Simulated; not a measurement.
# Hf4S8Cd2, r2SCAN: a self-consistent calculation at fixed positions

Program: an electronic-structure code (development build), plane waves with its own PAW datasets. The cell is a crystal's, with a point defect. It was generated, and needn't be a real material.

## Input

Lengths are in Å, energies in eV and positions fractional. Keys for the starting density, mixing and convergence are left out.

```yaml
crystal:
  lattice:
    - [-0.013839, 5.372158, 5.390812]
    - [5.356677, -0.010104, 5.387078]
    - [5.37177, 5.383517, -0.025198]
  atoms:
    - { symbol: Hf, position: [0.003006, 0.951048, 0.015738] }
    - { symbol: Hf, position: [0.472671, 0.022401, 0.003606] }
    - { symbol: Hf, position: [0.011957, 0.98224, 0.532131] }
    - { symbol: Hf, position: [0.989516, 0.514703, 0.990759] }
    - { symbol: S, position: [0.360938, 0.384926, 0.354622] }
    - { symbol: Cd, position: [0.612209, 0.599646, 0.645013] }
    - { symbol: Cd, position: [0.258846, 0.237154, 0.250875] }
    - { symbol: S, position: [0.221772, 0.806148, 0.717875] }
    - { symbol: S, position: [0.223227, 0.180159, 0.813005] }
    - { symbol: S, position: [0.766404, 0.196527, 0.752787] }
    - { symbol: S, position: [0.802219, 0.202628, 0.234507] }
    - { symbol: S, position: [0.717698, 0.838929, 0.733121] }
    - { symbol: S, position: [0.264903, 0.816705, 0.221984] }
    - { symbol: S, position: [0.755704, 0.755477, 0.217688] }
kpoints:
  mp_grid: { grid: [3, 3, 3], shift: [0.0, 0.0, 0.5] }
magnetization:
  spin_polarized: false
scf:
  occupations: { method: fermi_dirac }
  lower_state_search: "off"
hamiltonian:
  pseudopotentials: { kind: paw }
  xc: r2scan
basis:
  ecutwfc: 500
```

## Result

- Free energy: -86725.0070 eV per cell, -6194.6434 eV per atom (its zero depends on the PAW datasets)
- Energy extrapolated to zero smearing: -86724.8909 eV per cell
- Valence electrons: 192
- k-points at the start of the run: 14
- Spin: not polarised

Electrons near each atom are the smooth valence density's integral over a sphere (radii in Å: Hf 1.40, S 1.32, Cd 1.40). The spheres may overlap, only waves up to 11 Å⁻¹ are summed, and the values aren't ionic charges.

| Atom | Electrons |
|---|---|
| Hf 1 | 24.09 |
| Hf 2 | 24.34 |
| Hf 3 | 24.42 |
| Hf 4 | 23.72 |
| S 5 | 5.26 |
| Cd 6 | 18.67 |
| Cd 7 | 19.29 |
| S 8 | 5.83 |
| S 9 | 5.51 |
| S 10 | 5.60 |
| S 11 | 5.35 |
| S 12 | 5.49 |
| S 13 | 5.63 |
| S 14 | 5.56 |

Long-wave Fourier components of the smooth valence density, as its integral over the cell times exp(-iG·r), in electrons:

| h k l | d, Å | Re | Im |
|---|---|---|---|
| 0 0 1 | 6.238 | 35.4 | -0.13 |
| 1 0 0 | 6.221 | 31.2 | -10.2 |
| 0 1 0 | 6.215 | 40.0 | 1.95 |
| 1 1 1 | 6.199 | -35.0 | 31.5 |
| 1 1 0 | 5.402 | -9.33 | -8.41 |
| 1 0 1 | 5.383 | -14.2 | -9.60 |
| 0 1 1 | 5.371 | -12.7 | -7.83 |
| 0 1 -1 | 3.820 | 30.4 | 2.66 |
| 1 0 -1 | 3.819 | 31.7 | -2.90 |
| 2 1 1 | 3.805 | -6.30 | 4.60 |
| 1 1 2 | 3.803 | -8.41 | -8.86 |
| 1 -1 0 | 3.802 | 31.1 | -19.7 |
| 1 2 1 | 3.798 | -10.7 | 2.98 |
| 1 1 -1 | 3.263 | -52.0 | -6.34 |

This state isn't known to be the ground state.
